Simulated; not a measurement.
# TbPd, a composed functional: a self-consistent calculation at fixed positions

Program: an electronic-structure code (development build), plane waves with its own PAW datasets. The cell is a known structure type with other elements put in, at an estimated volume. It was generated, and needn't be a real material.

## Input

Lengths are in Å, energies in eV and positions fractional. Keys for the starting density, mixing and convergence are left out.

```yaml
crystal:
  lattice:
    - [0.0, 2.613288, 2.613288]
    - [2.613288, 0.0, 2.613288]
    - [2.613288, 2.613288, 0.0]
  atoms:
    - { symbol: Tb, position: [0.0, 0.0, 0.0] }
    - { symbol: Pd, position: [0.5, 0.5, 0.5] }
kpoints:
  mp_grid: { grid: [6, 6, 6], shift: [0.0, 0.0, 0.0] }
magnetization:
  spin_polarized: false
scf:
  occupations: { method: cold, width: 0.027 }
  lower_state_search: "off"
hamiltonian:
  pseudopotentials: { kind: paw }
  xc:
    exchange: { pbe: { weight: 1.0, kappa: 0.92, mu: 0.2185 } }
    correlation: pbe
basis:
  ecutwfc: 420
```

## Result

- Free energy: -16913.7579 eV per cell, -8456.8790 eV per atom (its zero depends on the PAW datasets)
- Energy extrapolated to zero smearing: -16913.7592 eV per cell
- Valence electrons: 37
- k-points at the start of the run: 16
- Spin: not polarised

Electrons near each atom are the smooth valence density's integral over a sphere (radii in Å: Tb 1.40, Pd 1.40). The spheres may overlap, only waves up to 11 Å⁻¹ are summed, and the values aren't ionic charges.

| Atom | Electrons |
|---|---|
| Tb 1 | 17.42 |
| Pd 2 | 17.73 |

Long-wave Fourier components of the smooth valence density, as the integral over the cell of the density times exp(-iG·r), in electrons:

| h k l | d, Å | Re | Im |
|---|---|---|---|
| 0 1 1 | 2.613 | 20.7 | 0.00 |
| 1 0 1 | 2.613 | 20.7 | 0.00 |
| 1 1 0 | 2.613 | 20.7 | 0.00 |
| 0 1 -1 | 1.848 | 13.3 | 0.00 |
| 1 0 -1 | 1.848 | 13.3 | 0.00 |
| 1 1 2 | 1.848 | 13.3 | 0.00 |
| 1 -1 0 | 1.848 | 13.3 | 0.00 |
| 1 2 1 | 1.848 | 13.3 | 0.00 |
| 2 1 1 | 1.848 | 13.3 | 0.00 |
| 0 1 2 | 1.576 | 0.46 | 0.00 |
| 0 2 1 | 1.576 | 0.46 | 0.00 |
| 1 0 2 | 1.576 | 0.46 | 0.00 |
| 1 1 -1 | 1.576 | 0.46 | 0.00 |
| 1 2 0 | 1.576 | 0.46 | 0.00 |

This state isn't known to be the ground state. Spin polarisation was switched off, and a magnetic state may lie much lower.
